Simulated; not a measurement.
# HCl6, r2SCAN: a self-consistent calculation at fixed positions

Program: an electronic-structure code (development build), plane waves with its own PAW datasets. The cell is a known structure type with other elements put in, at an estimated volume. It was generated, and needn't be a real material.

## Input

Lengths are in Å, energies in eV and positions fractional. Keys for the starting density, mixing and convergence are left out.

```yaml
crystal:
  lattice:
    - [2.969011, 5.142476, 0.0]
    - [-2.969011, 5.142476, 0.0]
    - [-2.969011, 1.714155, 5.42303]
  atoms:
    - { symbol: H, position: [0.0, 0.0, 0.0] }
    - { symbol: Cl, position: [0.375, 0.84, 0.24] }
    - { symbol: Cl, position: [0.785, 0.135, 0.24] }
    - { symbol: Cl, position: [0.08, 0.545, 0.24] }
    - { symbol: Cl, position: [0.625, 0.16, 0.76] }
    - { symbol: Cl, position: [0.215, 0.865, 0.76] }
    - { symbol: Cl, position: [0.92, 0.455, 0.76] }
kpoints:
  mp_grid: { grid: [4, 4, 4], shift: [0.0, 0.0, 0.0] }
magnetization:
  spin_polarized: false
scf:
  occupations: { method: fermi_dirac }
  lower_state_search: "off"
hamiltonian:
  pseudopotentials: { kind: paw }
  xc: r2scan
basis:
  ecutwfc: 500
```

## Result

- Free energy: -6511.1775 eV per cell, -930.1682 eV per atom (its zero depends on the PAW datasets)
- Energy extrapolated to zero smearing: -6510.8999 eV per cell
- Valence electrons: 43
- k-points at the start of the run: 14
- Spin: not polarised

Electrons near each atom are the smooth valence density's integral over a sphere (radii in Å: H 0.66, Cl 1.28). The spheres may overlap, only waves up to 11 Å⁻¹ are summed, and the values aren't ionic charges.

| Atom | Electrons |
|---|---|
| H 1 | 0.35 |
| Cl 2 | 5.88 |
| Cl 3 | 5.88 |
| Cl 4 | 5.88 |
| Cl 5 | 5.88 |
| Cl 6 | 5.88 |
| Cl 7 | 5.88 |

Long-wave Fourier components of the smooth valence density, as its integral over the cell times exp(-iG·r), in electrons:

| h k l | d, Å | Re | Im |
|---|---|---|---|
| 0 0 1 | 5.423 | 2.85 | 0.00 |
| 1 0 0 | 4.903 | 4.79 | 0.00 |
| 1 1 0 | 4.903 | 4.79 | 0.00 |
| 0 1 1 | 4.903 | 4.79 | 0.00 |
| 1 0 -1 | 4.347 | 2.97 | 0.00 |
| 0 1 0 | 4.347 | 2.97 | 0.00 |
| 1 1 1 | 4.347 | 2.97 | 0.00 |
| 0 1 2 | 3.190 | -0.90 | 0.00 |
| 1 1 -1 | 3.190 | -0.90 | 0.00 |
| 1 0 1 | 3.190 | -0.90 | 0.00 |
| 1 2 1 | 2.969 | -8.91 | 0.00 |
| 1 -1 -1 | 2.969 | -8.91 | 0.00 |
| 2 1 0 | 2.969 | -8.91 | 0.00 |
| 0 1 -1 | 2.750 | -1.74 | 0.00 |

This state isn't known to be the ground state.
